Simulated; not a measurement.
# Sm4B4InNi2, PBE: a self-consistent calculation at fixed positions

Program: an electronic-structure code (development build), plane waves with its own PAW datasets. The cell is a crystal's, with a point defect. It was generated, and needn't be a real material.

## Input

Lengths are in Å, energies in eV and positions fractional. Keys for the starting density, mixing and convergence are left out.

```yaml
crystal:
  lattice:
    - [0.083495, 3.881152, -0.021418]
    - [7.304903, -1.78793, -0.045795]
    - [2.166386, 0.077786, -6.207292]
  atoms:
    - { symbol: Sm, position: [0.37122, 0.866755, 0.404998] }
    - { symbol: Sm, position: [0.595075, 0.154335, 0.633109] }
    - { symbol: Sm, position: [0.32925, 0.698936, 0.928191] }
    - { symbol: Sm, position: [0.699076, 0.267529, 0.085317] }
    - { symbol: B, position: [0.004931, 0.018618, 0.01038] }
    - { symbol: B, position: [0.20617, 0.403754, 0.727506] }
    - { symbol: In, position: [0.807108, 0.609289, 0.231943] }
    - { symbol: B, position: [0.175159, 0.143879, 0.278078] }
    - { symbol: B, position: [0.885937, 0.878072, 0.660704] }
    - { symbol: Ni, position: [0.17686, 0.46874, 0.368217] }
    - { symbol: Ni, position: [0.768226, 0.586052, 0.620353] }
kpoints:
  mp_grid: { grid: [5, 3, 3], shift: [0.0, 0.0, 0.0] }
magnetization:
  spin_polarized: false
scf:
  occupations: { method: fermi_dirac }
  lower_state_search: "off"
hamiltonian:
  pseudopotentials: { kind: paw }
  xc: pbe
basis:
  ecutwfc: 420
```

## Result

- Free energy: -50856.7323 eV per cell, -4623.3393 eV per atom (its zero depends on the PAW datasets)
- Energy extrapolated to zero smearing: -50855.4899 eV per cell
- Valence electrons: 125
- k-points at the start of the run: 23
- Spin: not polarised

Electrons near each atom are the smooth valence density's integral over a sphere (radii in Å: Sm 1.40, B 1.15, In 1.40, Ni 1.38). The spheres may overlap, only waves up to 11 Å⁻¹ are summed, and the values aren't ionic charges.

| Atom | Electrons |
|---|---|
| Sm 1 | 14.05 |
| Sm 2 | 13.81 |
| Sm 3 | 13.97 |
| Sm 4 | 14.05 |
| B 5 | 2.30 |
| B 6 | 2.47 |
| In 7 | 12.38 |
| B 8 | 2.77 |
| B 9 | 2.64 |
| Ni 10 | 18.25 |
| Ni 11 | 17.76 |

Long-wave Fourier components of the smooth valence density, as its integral over the cell times exp(-iG·r), in electrons:

| h k l | d, Å | Re | Im |
|---|---|---|---|
| 0 1 0 | 6.914 | -24.9 | 8.95 |
| 0 0 1 | 6.190 | -18.3 | -8.61 |
| 0 1 1 | 5.652 | 2.65 | 3.25 |
| 0 1 -1 | 3.993 | 7.77 | -11.4 |
| 1 0 0 | 3.770 | -8.19 | 6.58 |
| 1 -1 0 | 3.700 | -25.5 | -6.41 |
| 0 2 1 | 3.573 | -8.84 | -8.81 |
| 0 2 0 | 3.457 | 1.74 | -17.5 |
| 1 0 1 | 3.376 | -12.3 | -6.96 |
| 1 -1 -1 | 3.294 | -7.81 | -0.53 |
| 0 1 2 | 3.264 | -9.55 | -0.25 |
| 0 0 2 | 3.095 | 2.19 | -4.66 |
| 1 0 -1 | 3.083 | 11.3 | 9.26 |
| 1 -1 1 | 3.069 | 6.76 | 8.64 |

This state isn't known to be the ground state.
